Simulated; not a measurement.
# F8Cs2As2, a composed functional: a self-consistent calculation at fixed positions

Program: an electronic-structure code (development build), plane waves with its own PAW datasets. The cell is a slab in vacuum. It was generated, and needn't be a real material.

## Input

Lengths are in Å, energies in eV and positions fractional. Keys for the starting density, mixing and convergence are left out.

```yaml
crystal:
  lattice:
    - [6.513632, 0.0, 0.0]
    - [-0.073358, 4.84927, 0.0]
    - [0.0, 0.0, 23.39162882]
  atoms:
    - { symbol: F, position: [0.439607, 0.944073, 0.40348554] }
    - { symbol: F, position: [0.063413, 0.451699, 0.60118853] }
    - { symbol: Cs, position: [0.961634, 0.808595, 0.4272362] }
    - { symbol: Cs, position: [0.547681, 0.299229, 0.57194115] }
    - { symbol: F, position: [0.302057, 0.366437, 0.45890865] }
    - { symbol: F, position: [0.201556, 0.85169, 0.54549206] }
    - { symbol: As, position: [0.44984, 0.305188, 0.40043821] }
    - { symbol: As, position: [0.062644, 0.793288, 0.60768013] }
    - { symbol: F, position: [0.668715, 0.302053, 0.44763863] }
    - { symbol: F, position: [0.830399, 0.805076, 0.55590166] }
    - { symbol: F, position: [0.172961, 0.293597, 0.36337786] }
    - { symbol: F, position: [0.31972, 0.786465, 0.63662214] }
kpoints:
  mp_grid: { grid: [3, 4, 1], shift: [0.0, 0.0, 0.0] }
magnetization:
  spin_polarized: false
scf:
  occupations: { method: fermi_dirac }
  lower_state_search: "off"
hamiltonian:
  pseudopotentials: { kind: paw }
  xc:
    exchange: { pbe: { weight: 1.0, kappa: 0.721, mu: 0.2774 } }
    correlation: pbe
efield:
  axis: 3
  dipole_correction: true
basis:
  ecutwfc: 420
```

## Result

- Free energy: -27716.4777 eV per cell, -2309.7065 eV per atom (its zero depends on the PAW datasets)
- Energy extrapolated to zero smearing: -27716.4777 eV per cell
- Valence electrons: 104
- k-points at the start of the run: 7
- Spin: not polarised

Electrons near each atom are the smooth valence density's integral over a sphere (radii in Å: F 0.96, Cs 1.40, As 1.40). The spheres may overlap, only waves up to 11 Å⁻¹ are summed, and the values aren't ionic charges.

| Atom | Electrons |
|---|---|
| F 1 | 6.75 |
| F 2 | 6.82 |
| Cs 3 | 6.68 |
| Cs 4 | 6.68 |
| F 5 | 6.80 |
| F 6 | 6.78 |
| As 7 | 15.51 |
| As 8 | 15.82 |
| F 9 | 6.76 |
| F 10 | 6.71 |
| F 11 | 6.68 |
| F 12 | 6.75 |

Long-wave Fourier components of the smooth valence density, as the integral over the cell of the density times exp(-iG·r), in electrons:

| h k l | d, Å | Re | Im |
|---|---|---|---|
| 0 0 1 | 23.392 | -86.5 | 1.03 |
| 0 0 2 | 11.696 | 42.7 | -1.03 |
| 0 0 3 | 7.797 | 6.25 | -0.31 |
| 1 0 0 | 6.513 | -0.14 | -23.8 |
| 1 0 1 | 6.274 | 1.54 | 32.4 |
| 1 0 -1 | 6.274 | -0.12 | 1.98 |
| 0 0 4 | 5.848 | -39.6 | 2.30 |
| 1 0 2 | 5.690 | -3.01 | -27.1 |
| 1 0 -2 | 5.690 | -0.87 | 23.7 |
| 1 0 3 | 4.998 | 3.23 | 14.3 |
| 1 0 -3 | 4.998 | 2.20 | -40.0 |
| 0 1 0 | 4.849 | -1.24 | 0.91 |
| 0 1 1 | 4.748 | -22.3 | 1.65 |
| 0 1 -1 | 4.748 | 24.4 | -2.37 |

This state isn't known to be the ground state.
